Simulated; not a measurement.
# Rb2Sc6Pb, PBE: a self-consistent calculation at fixed positions

Program: an electronic-structure code (development build), plane waves with its own PAW datasets. The cell is a known structure type with other elements put in, at an estimated volume. It was generated, and needn't be a real material.

## Input

Lengths are in Å, energies in eV and positions fractional. Keys for the starting density, mixing and convergence are left out.

```yaml
crystal:
  lattice:
    - [0.0, 4.949133, 4.949133]
    - [4.949133, 0.0, 4.949133]
    - [4.949133, 4.949133, 0.0]
  atoms:
    - { symbol: Rb, position: [0.25, 0.25, 0.25] }
    - { symbol: Rb, position: [0.75, 0.75, 0.75] }
    - { symbol: Sc, position: [0.76, 0.24, 0.24] }
    - { symbol: Sc, position: [0.24, 0.76, 0.24] }
    - { symbol: Sc, position: [0.24, 0.76, 0.76] }
    - { symbol: Sc, position: [0.76, 0.24, 0.76] }
    - { symbol: Sc, position: [0.24, 0.24, 0.76] }
    - { symbol: Sc, position: [0.76, 0.76, 0.24] }
    - { symbol: Pb, position: [0.0, 0.0, 0.0] }
kpoints:
  mp_grid: { grid: [3, 3, 3], shift: [0.0, 0.0, 0.0] }
magnetization:
  spin_polarized: false
scf:
  occupations: { method: fermi_dirac }
  lower_state_search: "off"
hamiltonian:
  pseudopotentials: { kind: paw }
  xc: pbe
basis:
  ecutwfc: 420
```

## Result

- Free energy: -31242.4519 eV per cell, -3471.3835 eV per atom (its zero depends on the PAW datasets)
- Energy extrapolated to zero smearing: -31242.1970 eV per cell
- Valence electrons: 98
- k-points at the start of the run: 4
- Spin: not polarised

Electrons near each atom are the smooth valence density's integral over a sphere (radii in Å: Rb 1.40, Sc 1.40, Pb 1.40). The spheres may overlap, only waves up to 11 Å⁻¹ are summed, and the values aren't ionic charges.

| Atom | Electrons |
|---|---|
| Rb 1 | 7.56 |
| Rb 2 | 7.56 |
| Sc 3 | 9.69 |
| Sc 4 | 9.69 |
| Sc 5 | 9.69 |
| Sc 6 | 9.69 |
| Sc 7 | 9.69 |
| Sc 8 | 9.69 |
| Pb 9 | 13.24 |

Long-wave Fourier components of the smooth valence density, as its integral over the cell times exp(-iG·r), in electrons:

| h k l | d, Å | Re | Im |
|---|---|---|---|
| 0 0 1 | 5.715 | 15.0 | 0.00 |
| 0 1 0 | 5.715 | 15.0 | 0.00 |
| 1 0 0 | 5.715 | 15.0 | 0.00 |
| 1 1 1 | 5.715 | 15.0 | 0.00 |
| 0 1 1 | 4.949 | 15.5 | 0.00 |
| 1 0 1 | 4.949 | 15.5 | 0.00 |
| 1 1 0 | 4.949 | 15.5 | 0.00 |
| 0 1 -1 | 3.500 | 4.70 | 0.00 |
| 1 0 -1 | 3.500 | 4.70 | 0.00 |
| 1 1 2 | 3.500 | 4.70 | 0.00 |
| 1 2 1 | 3.500 | 4.70 | 0.00 |
| 1 -1 0 | 3.500 | 4.70 | 0.00 |
| 2 1 1 | 3.500 | 4.70 | 0.00 |
| 0 1 2 | 2.984 | 6.55 | 0.00 |

This state isn't known to be the ground state.
